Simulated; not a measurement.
# Rh6As4Yb, PBE: a self-consistent calculation at fixed positions

Program: an electronic-structure code (development build), plane waves with its own PAW datasets. The cell is a known structure type with other elements put in, then strained and with its atoms displaced. It was generated, and needn't be a real material.

## Input

Lengths are in Å, energies in eV and positions fractional. Keys for the starting density, mixing and convergence are left out.

```yaml
crystal:
  lattice:
    - [7.093163, -0.031943, 0.007134]
    - [-3.574245, 6.174591, 0.016228]
    - [0.003716, 0.011907, 3.659317]
  atoms:
    - { symbol: Rh, position: [0.193133, 0.800904, 0.489132], spin: 1.0 }
    - { symbol: Rh, position: [0.60063, 0.800357, 0.490676], spin: -1.0 }
    - { symbol: Rh, position: [0.200501, 0.401745, 0.492589], spin: 1.0 }
    - { symbol: As, position: [0.813045, 0.193889, 0.498064] }
    - { symbol: As, position: [0.379447, 0.189861, 0.512826] }
    - { symbol: As, position: [0.810652, 0.613926, 0.505993] }
    - { symbol: As, position: [0.329717, 0.664324, 0.983783] }
    - { symbol: Yb, position: [0.999985, 0.001837, 0.010854], spin: -1.0 }
    - { symbol: Rh, position: [0.5385, 0.467637, 0.99463], spin: 1.0 }
    - { symbol: Rh, position: [0.927015, 0.467152, 0.996723], spin: -1.0 }
    - { symbol: Rh, position: [0.534058, 0.066098, 0.994189], spin: 1.0 }
kpoints:
  mp_grid: { grid: [3, 3, 5], shift: [0.5, 0.5, 0.5] }
magnetization:
  spin_polarized: true
scf:
  occupations: { method: fermi_dirac }
hamiltonian:
  pseudopotentials: { kind: paw }
  xc: pbe
basis:
  ecutwfc: 420
```

## Result

- Free energy: -71643.2843 eV per cell, -6513.0258 eV per atom (its zero depends on the PAW datasets)
- Energy extrapolated to zero smearing: -71643.1500 eV per cell
- Valence electrons: 186
- k-points at the start of the run: 23
- Spin: collinear, with every site's spin moment under 0.01 μB

Electrons near each atom are the smooth valence density's integral over a sphere (radii in Å: Rh 1.40, As 1.40, Yb 1.40). The spheres may overlap, only waves up to 11 Å⁻¹ are summed, and the values aren't ionic charges.

| Atom | Electrons |
|---|---|
| Rh 1 | 16.69 |
| Rh 2 | 16.63 |
| Rh 3 | 16.69 |
| As 4 | 14.66 |
| As 5 | 14.64 |
| As 6 | 14.74 |
| As 7 | 14.88 |
| Yb 8 | 22.18 |
| Rh 9 | 16.61 |
| Rh 10 | 16.67 |
| Rh 11 | 16.59 |

Long-wave Fourier components of the smooth valence density, as its integral over the cell times exp(-iG·r), in electrons:

| h k l | d, Å | Re | Im |
|---|---|---|---|
| 1 -1 0 | 6.171 | -4.01 | 1.81 |
| 0 1 0 | 6.158 | -4.47 | 2.72 |
| 1 0 0 | 6.123 | -2.62 | -2.23 |
| 0 0 1 | 3.659 | -4.30 | 0.07 |
| 1 -2 0 | 3.567 | 5.41 | 1.00 |
| 2 -1 0 | 3.546 | 5.33 | -1.09 |
| 1 1 0 | 3.539 | 5.49 | -0.81 |
| 0 1 1 | 3.155 | 3.24 | -4.59 |
| 1 -1 -1 | 3.150 | 0.85 | -1.51 |
| 1 0 1 | 3.148 | 1.62 | 0.74 |
| 1 -1 1 | 3.145 | 3.40 | -3.92 |
| 0 1 -1 | 3.137 | 1.61 | -0.62 |
| 1 0 -1 | 3.134 | 1.32 | 5.98 |
| 2 -2 0 | 3.085 | 8.15 | -7.37 |

This state isn't known to be the ground state.
